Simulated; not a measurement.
# O4AsGeLi2, B3LYP: a self-consistent calculation at fixed positions

Program: an electronic-structure code (development build), plane waves with its own PAW datasets. The cell is a known structure type with other elements put in, then strained and with its atoms displaced. It was generated, and needn't be a real material.

## Input

Lengths are in Å, energies in eV and positions fractional. Keys for the starting density, mixing and convergence are left out.

```yaml
crystal:
  lattice:
    - [-2.541659, 2.569509, 3.19724]
    - [2.564004, -2.591108, 3.231496]
    - [2.485548, 2.534996, -3.214077]
  atoms:
    - { symbol: O, position: [0.368342, 0.367602, 0.43474] }
    - { symbol: O, position: [0.633101, 0.071894, 0.012589] }
    - { symbol: O, position: [0.971757, 0.950689, 0.596638] }
    - { symbol: O, position: [0.075074, 0.631841, 0.009643] }
    - { symbol: As, position: [0.472952, 0.496428, 0.99653] }
    - { symbol: Ge, position: [0.979993, 0.987808, 0.964265] }
    - { symbol: Li, position: [0.751568, 0.258129, 0.502834] }
    - { symbol: Li, position: [0.244902, 0.737527, 0.492328] }
kpoints:
  mp_grid: { grid: [3, 3, 3], shift: [0, 0, 0] }
magnetization:
  spin_polarized: false
scf:
  occupations: { method: fermi_dirac }
hamiltonian:
  pseudopotentials: { kind: paw }
  xc: b3lyp
basis:
  ecutwfc: 420
```

## Result

The hybrid ran on the mesh above. Its free energy and density were then corrected to a 5×5×5 mesh, by adding the change that a BLYP run showed between the two meshes.

- Free energy: -11858.3942 eV per cell, -1482.2993 eV per atom (its zero depends on the PAW datasets)
- Valence electrons: 59
- k-points at the start of the run: 14
- Spin: not polarised

Electrons near each atom are the smooth valence density's integral over a sphere (radii in Å: O 0.95, As 1.40, Ge 1.40, Li 1.40). The spheres may overlap, only waves up to 11 Å⁻¹ are summed, and the values aren't ionic charges.

| Atom | Electrons |
|---|---|
| O 1 | 5.69 |
| O 2 | 5.71 |
| O 3 | 5.84 |
| O 4 | 5.72 |
| As 5 | 13.66 |
| Ge 6 | 14.32 |
| Li 7 | 4.01 |
| Li 8 | 4.19 |

Long-wave Fourier components of the smooth valence density, as its integral over the cell times exp(-iG·r), in electrons:

| h k l | d, Å | Re | Im |
|---|---|---|---|
| 0 1 -1 | 4.010 | 2.03 | -1.89 |
| 1 0 0 | 3.984 | 2.18 | -1.98 |
| 0 1 0 | 3.984 | 1.62 | -0.13 |
| 1 0 -1 | 3.957 | 1.45 | -2.79 |
| 1 -1 0 | 3.629 | 17.8 | 1.58 |
| 0 0 1 | 3.550 | 18.1 | 2.58 |
| 1 1 -1 | 3.214 | 9.08 | 1.67 |
| 1 -1 1 | 2.552 | 6.53 | 5.62 |
| 1 -1 -1 | 2.524 | 6.07 | -1.07 |
| 0 2 -1 | 2.418 | 20.3 | -14.3 |
| 2 0 -1 | 2.395 | 18.8 | -10.6 |
| 1 1 0 | 2.383 | 20.7 | 16.1 |
| 1 1 -2 | 2.382 | 18.7 | 12.7 |
| 1 -2 1 | 2.170 | -0.85 | 5.15 |

This state isn't known to be the ground state.
